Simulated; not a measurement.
# N6Th3Li6, a composed functional: a self-consistent calculation at fixed positions

Program: an electronic-structure code (development build), plane waves with its own PAW datasets. The cell is disordered. It was generated, and needn't be a real material.

## Input

Lengths are in Å, energies in eV and positions fractional. Keys for the starting density, mixing and convergence are left out.

```yaml
crystal:
  lattice:
    - [5.8993, 0.077092, 0.244579]
    - [0.534297, 6.750354, 0.456462]
    - [-0.10521, -0.111362, 5.203476]
  atoms:
    - { symbol: "N", position: [0.760847, 0.973128, 0.684175] }
    - { symbol: "N", position: [0.071224, 0.816458, 0.803839] }
    - { symbol: "N", position: [0.524587, 0.289712, 0.089283] }
    - { symbol: "N", position: [0.226232, 0.465732, 0.919538] }
    - { symbol: "N", position: [0.246405, 0.890023, 0.240188] }
    - { symbol: "N", position: [0.897218, 0.462304, 0.915259] }
    - { symbol: Th, position: [0.538871, 0.678937, 0.996434] }
    - { symbol: Th, position: [0.291829, 0.11331, 0.794579] }
    - { symbol: Th, position: [0.663557, 0.389125, 0.509938] }
    - { symbol: Li, position: [0.167086, 0.306989, 0.316892] }
    - { symbol: Li, position: [0.067133, 0.572199, 0.592337] }
    - { symbol: Li, position: [0.987078, 0.715859, 0.163757] }
    - { symbol: Li, position: [0.828283, 0.167083, 0.952967] }
    - { symbol: Li, position: [0.541013, 0.024294, 0.313609] }
    - { symbol: Li, position: [0.946718, 0.031165, 0.361267] }
kpoints:
  mp_grid: { grid: [3, 3, 4], shift: [0.0, 0.5, 0.0] }
magnetization:
  spin_polarized: false
scf:
  occupations: { method: fermi_dirac }
  lower_state_search: "off"
hamiltonian:
  pseudopotentials: { kind: paw }
  xc: { exchange: rpw86, correlation: lyp }
basis:
  ecutwfc: 420
```

## Result

- Free energy: -43504.0292 eV per cell, -2900.2686 eV per atom (its zero depends on the PAW datasets)
- Energy extrapolated to zero smearing: -43503.8970 eV per cell
- Valence electrons: 84
- k-points at the start of the run: 19
- Spin: not polarised

Electrons near each atom are the smooth valence density's integral over a sphere (radii in Å: N 1.02, Th 1.40, Li 1.40). The spheres may overlap, only waves up to 11 Å⁻¹ are summed, and the values aren't ionic charges.

| Atom | Electrons |
|---|---|
| N 1 | 4.57 |
| N 2 | 4.56 |
| N 3 | 4.78 |
| N 4 | 4.65 |
| N 5 | 4.68 |
| N 6 | 4.68 |
| Th 7 | 8.64 |
| Th 8 | 8.66 |
| Th 9 | 8.67 |
| Li 10 | 2.95 |
| Li 11 | 3.34 |
| Li 12 | 3.19 |
| Li 13 | 3.47 |
| Li 14 | 3.28 |
| Li 15 | 3.25 |

Long-wave Fourier components of the smooth valence density, as its integral over the cell times exp(-iG·r), in electrons:

| h k l | d, Å | Re | Im |
|---|---|---|---|
| 0 1 0 | 6.750 | -1.57 | -4.17 |
| 1 0 0 | 5.878 | -3.38 | -1.29 |
| 0 0 1 | 5.200 | 11.7 | 7.77 |
| 1 1 0 | 4.654 | 3.51 | 0.15 |
| 1 -1 0 | 4.241 | -1.79 | -9.91 |
| 0 1 1 | 4.207 | -4.18 | 4.17 |
| 0 1 -1 | 4.037 | -5.49 | 4.76 |
| 1 0 1 | 3.928 | -3.27 | -0.89 |
| 1 0 -1 | 3.862 | -1.96 | -10.6 |
| 1 1 1 | 3.544 | -5.47 | -6.32 |
| 1 1 -1 | 3.397 | 0.58 | 2.17 |
| 0 2 0 | 3.375 | 4.14 | 4.97 |
| 1 -1 -1 | 3.310 | 2.35 | 0.59 |
| 1 -1 1 | 3.263 | -0.70 | 3.18 |

This state isn't known to be the ground state.
